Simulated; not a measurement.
# Cr2Ga2Si2, PBE: a self-consistent calculation at fixed positions

Program: an electronic-structure code (development build), plane waves with its own PAW datasets. The cell is a known structure type with other elements put in, then strained and with its atoms displaced. It was generated, and needn't be a real material.

## Input

Lengths are in Å, energies in eV and positions fractional. Keys for the starting density, mixing and convergence are left out.

```yaml
crystal:
  lattice:
    - [3.208066, -0.008805, -0.004954]
    - [-0.008805, 3.204506, -0.038661]
    - [-0.012491, -0.097481, 8.23354]
  atoms:
    - { symbol: Cr, position: [0.75059, 0.747918, 0.739463], spin: 3, spin_axis: [1.0, 0.0, 0.0] }
    - { symbol: Cr, position: [0.251503, 0.237176, 0.26872], spin: 3, spin_axis: [-0.5, 0.86602, 0.0] }
    - { symbol: Ga, position: [0.237747, 0.247294, 0.910343] }
    - { symbol: Ga, position: [0.759267, 0.749164, 0.078868] }
    - { symbol: Si, position: [0.740553, 0.758066, 0.416423] }
    - { symbol: Si, position: [0.253779, 0.235768, 0.585287] }
kpoints:
  mp_grid: { grid: [6, 6, 3], shift: [0.0, 0.5, 0.0] }
magnetization:
  noncollinear: true
  spin_orbit: false
scf:
  occupations: { method: fermi_dirac, width: 0.0104 }
hamiltonian:
  pseudopotentials: { kind: paw }
  xc: pbe
basis:
  ecutwfc: 420
```

## Result

- Free energy: -15593.4598 eV per cell, -2598.9100 eV per atom (its zero depends on the PAW datasets)
- Energy extrapolated to zero smearing: -15593.4594 eV per cell
- Valence electrons: 62
- k-points at the start of the run: 54
- Spin: spinor wavefunctions
- Total spin moment of the cell: about (0.8, 1.8, 0.0) μB

Electrons near each atom are the smooth valence density's integral over a sphere (radii in Å: Cr 1.40, Ga 1.40, Si 1.40). The spheres may overlap, only waves up to 11 Å⁻¹ are summed, and the values aren't ionic charges. The spin moments are the program's own, under a smooth weight round each atom that overlaps its neighbours', so an atom can show some of a neighbour's spin and they needn't add up to the total.

| Atom | Electrons | Spin moment (x, y, z), μB |
|---|---|---|
| Cr 1 | 13.52 | 0.34, 0.76, 0.00 |
| Cr 2 | 13.46 | 0.41, 0.95, 0.00 |
| Ga 3 | 12.30 | 0.00, 0.00, 0.00 |
| Ga 4 | 12.23 | 0.00, 0.00, 0.00 |
| Si 5 | 3.55 | -0.02, -0.04, 0.00 |
| Si 6 | 3.54 | -0.02, -0.04, 0.00 |

Long-wave Fourier components of the smooth valence density, as its integral over the cell times exp(-iG·r), in electrons:

| h k l | d, Å | Re | Im |
|---|---|---|---|
| 0 0 1 | 8.232 | 12.9 | 0.81 |
| 0 0 2 | 4.116 | -9.67 | 1.82 |
| 1 0 0 | 3.208 | 1.11 | 0.02 |
| 0 1 0 | 3.204 | 0.97 | 0.04 |
| 0 1 -1 | 3.010 | 8.34 | 1.54 |
| 1 0 -1 | 2.992 | 9.64 | 0.53 |
| 1 0 1 | 2.986 | -7.32 | 1.07 |
| 0 1 1 | 2.962 | -8.52 | 0.03 |
| 0 0 3 | 2.744 | 4.61 | -0.41 |
| 0 1 -2 | 2.558 | -16.9 | 0.48 |
| 1 0 -2 | 2.534 | -15.8 | 0.69 |
| 1 0 2 | 2.526 | 16.8 | 0.95 |
| 0 1 2 | 2.499 | 15.8 | 1.10 |
| 1 -1 0 | 2.273 | 30.7 | -0.82 |

This state isn't known to be the ground state.
